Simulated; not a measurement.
# SnLiGaH, r2SCAN: a self-consistent calculation at fixed positions

Program: an electronic-structure code (development build), plane waves with its own PAW datasets. The cell is a known structure type with other elements put in, at an estimated volume. It was generated, and needn't be a real material.

## Input

Lengths are in Å, energies in eV and positions fractional. Keys for the starting density, mixing and convergence are left out.

```yaml
crystal:
  lattice:
    - [1.986131, 3.44008, 0.0]
    - [-1.986131, 3.44008, 0.0]
    - [0.0, 0.0, 4.755919]
  atoms:
    - { symbol: Sn, position: [0.3333, 0.3334, 0.4437] }
    - { symbol: Li, position: [0.0, 0.0, 0.0] }
    - { symbol: Ga, position: [0.6667, 0.6666, 0.5432] }
    - { symbol: H, position: [0.6667, 0.6666, 0.873] }
kpoints:
  mp_grid: { grid: [5, 5, 4], shift: [0.0, 0.0, 0.0] }
magnetization:
  spin_polarized: false
scf:
  occupations: { method: methfessel_paxton, width: 0.2422 }
  lower_state_search: "off"
hamiltonian:
  pseudopotentials: { kind: paw }
  xc: r2scan
basis:
  ecutwfc: 500
```

## Result

- Free energy: -10048.5453 eV per cell, -2512.1363 eV per atom (its zero depends on the PAW datasets)
- Energy extrapolated to zero smearing: -10048.5452 eV per cell
- Valence electrons: 31
- k-points at the start of the run: 33
- Spin: not polarised

Electrons near each atom are the smooth valence density's integral over a sphere (radii in Å: Sn 1.40, Li 1.40, Ga 1.40, H 0.66). The spheres may overlap, only waves up to 11 Å⁻¹ are summed, and the values aren't ionic charges.

| Atom | Electrons |
|---|---|
| Sn 1 | 12.68 |
| Li 2 | 2.41 |
| Ga 3 | 12.81 |
| H 4 | 0.66 |

Long-wave Fourier components of the smooth valence density, as its integral over the cell times exp(-iG·r), in electrons:

| h k l | d, Å | Re | Im |
|---|---|---|---|
| 0 0 1 | 4.756 | -18.1 | -0.26 |
| 1 0 0 | 3.440 | -7.95 | 1.22 |
| 1 1 0 | 3.440 | -7.95 | -1.22 |
| 0 1 0 | 3.440 | -7.96 | 1.22 |
| 1 0 1 | 2.787 | 4.54 | -0.79 |
| 1 0 -1 | 2.787 | 14.0 | -0.60 |
| 1 1 1 | 2.787 | 14.0 | 0.60 |
| 1 1 -1 | 2.787 | 4.54 | 0.79 |
| 0 1 1 | 2.787 | 4.55 | -0.79 |
| 0 1 -1 | 2.787 | 14.0 | -0.60 |
| 0 0 2 | 2.378 | 13.4 | 0.77 |
| 2 1 0 | 1.986 | 13.8 | 0.00 |
| 1 -1 0 | 1.986 | 13.8 | 0.00 |
| 1 2 0 | 1.986 | 13.8 | 0.00 |

This state isn't known to be the ground state.
